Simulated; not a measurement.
# ScSb, a composed functional: a self-consistent calculation at fixed positions

Program: an electronic-structure code (development build), plane waves with its own PAW datasets. The cell is a known structure type with other elements put in, at an estimated volume. It was generated, and needn't be a real material.

## Input

Lengths are in Å, energies in eV and positions fractional. Keys for the starting density, mixing and convergence are left out.

```yaml
crystal:
  lattice:
    - [3.551945, 0.0, 0.0]
    - [0.0, 3.551945, 0.0]
    - [0.0, 0.0, 3.551945]
  atoms:
    - { symbol: Sc, position: [0.5, 0.5, 0.5] }
    - { symbol: Sb, position: [0.0, 0.0, 0.0] }
kpoints:
  mp_grid: { grid: [5, 5, 5], shift: [0.0, 0.0, 0.0] }
magnetization:
  spin_polarized: false
scf:
  occupations: { method: gaussian, width: 0.1152 }
  lower_state_search: "off"
hamiltonian:
  pseudopotentials: { kind: paw }
  xc:
    exchange: { pbe: { weight: 1.0, kappa: 0.935, mu: 0.1299 } }
    correlation: lda
basis:
  ecutwfc: 420
```

## Result

- Free energy: -8596.6609 eV per cell, -4298.3304 eV per atom (its zero depends on the PAW datasets)
- Energy extrapolated to zero smearing: -8596.6518 eV per cell
- Valence electrons: 26
- k-points at the start of the run: 10
- Spin: not polarised

Electrons near each atom are the smooth valence density's integral over a sphere (radii in Å: Sc 1.40, Sb 1.40). The spheres may overlap, only waves up to 11 Å⁻¹ are summed, and the values aren't ionic charges.

| Atom | Electrons |
|---|---|
| Sc 1 | 9.56 |
| Sb 2 | 13.31 |

Long-wave Fourier components of the smooth valence density, as the integral over the cell of the density times exp(-iG·r), in electrons:

| h k l | d, Å | Re | Im |
|---|---|---|---|
| 0 0 1 | 3.552 | 2.97 | 0.00 |
| 0 1 0 | 3.552 | 2.97 | 0.00 |
| 1 0 0 | 3.552 | 2.97 | 0.00 |
| 0 1 1 | 2.512 | 12.9 | 0.00 |
| 0 1 -1 | 2.512 | 12.9 | 0.00 |
| 1 0 1 | 2.512 | 12.9 | 0.00 |
| 1 0 -1 | 2.512 | 12.9 | 0.00 |
| 1 1 0 | 2.512 | 12.9 | 0.00 |
| 1 -1 0 | 2.512 | 12.9 | 0.00 |
| 1 1 1 | 2.051 | 1.68 | 0.00 |
| 1 1 -1 | 2.051 | 1.68 | 0.00 |
| 1 -1 1 | 2.051 | 1.68 | 0.00 |
| 1 -1 -1 | 2.051 | 1.68 | 0.00 |
| 0 0 2 | 1.776 | 8.35 | 0.00 |

This state isn't known to be the ground state.
